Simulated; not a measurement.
# Si4O2N4, r2SCAN: a self-consistent calculation at fixed positions

Program: an electronic-structure code (development build), plane waves with its own PAW datasets. The cell matches entry 1001786 of the Crystallography Open Database, at 0.986 times its volume per atom.

## Input

Lengths are in Å, energies in eV and positions fractional. Keys for the starting density, mixing and convergence are left out.

```yaml
crystal:
  lattice:
    - [4.42495892, 2.72636316, 0.0]
    - [4.42495892, -2.72636316, 0.0]
    - [0.0, 0.0, -4.80782728]
  atoms:
    - { symbol: Si, position: [0.3305, 0.0281, 0.7202] }
    - { symbol: Si, position: [0.6695, 0.9719, 0.2202] }
    - { symbol: Si, position: [0.9719, 0.6695, 0.7202] }
    - { symbol: Si, position: [0.0281, 0.3305, 0.2202] }
    - { symbol: O, position: [0.218, 0.782, 0.77] }
    - { symbol: O, position: [0.782, 0.218, 0.27] }
    - { symbol: "N", position: [0.3449, 0.0869, 0.3638] }
    - { symbol: "N", position: [0.6551, 0.9131, 0.8638] }
    - { symbol: "N", position: [0.9131, 0.6551, 0.3638] }
    - { symbol: "N", position: [0.0869, 0.3449, 0.8638] }
kpoints:
  mp_grid: { grid: [4, 4, 4], shift: [0.0, 0.0, 0.5] }
magnetization:
  spin_polarized: false
scf:
  occupations: { method: fermi_dirac }
  lower_state_search: "off"
hamiltonian:
  pseudopotentials: { kind: paw }
  xc: r2scan
basis:
  ecutwfc: 500
```

## Result

- Free energy: -5245.5230 eV per cell, -524.5523 eV per atom (its zero depends on the PAW datasets)
- Energy extrapolated to zero smearing: -5245.5230 eV per cell
- Valence electrons: 48
- k-points at the start of the run: 14
- Spin: not polarised

Electrons near each atom are the smooth valence density's integral over a sphere (radii in Å: Si 1.40, O 0.95, N 1.02). The spheres may overlap, only waves up to 11 Å⁻¹ are summed, and the values aren't ionic charges.

| Atom | Electrons |
|---|---|
| Si 1 | 6.20 |
| Si 2 | 6.20 |
| Si 3 | 6.20 |
| Si 4 | 6.20 |
| O 5 | 5.98 |
| O 6 | 5.98 |
| N 7 | 5.45 |
| N 8 | 5.45 |
| N 9 | 5.45 |
| N 10 | 5.45 |

Long-wave Fourier components of the smooth valence density, as its integral over the cell times exp(-iG·r), in electrons:

| h k l | d, Å | Re | Im |
|---|---|---|---|
| 0 1 0 | 4.642 | 6.77 | 0.00 |
| 1 0 0 | 4.642 | 6.77 | 0.00 |
| 1 1 0 | 4.425 | -10.0 | 0.00 |
| 0 1 1 | 3.340 | -9.15 | -0.71 |
| 0 1 -1 | 3.340 | 9.15 | -0.71 |
| 1 0 1 | 3.340 | 9.15 | 0.71 |
| 1 0 -1 | 3.340 | -9.15 | 0.71 |
| 1 -1 0 | 2.726 | -9.40 | 0.00 |
| 1 2 0 | 2.595 | -4.79 | 0.00 |
| 2 1 0 | 2.595 | -4.79 | 0.00 |
| 0 0 2 | 2.404 | -10.7 | 13.0 |
| 1 -1 1 | 2.372 | -4.28 | 7.55 |
| 1 -1 -1 | 2.372 | 4.28 | 7.55 |
| 0 2 0 | 2.321 | -6.07 | 0.00 |

This state isn't known to be the ground state.
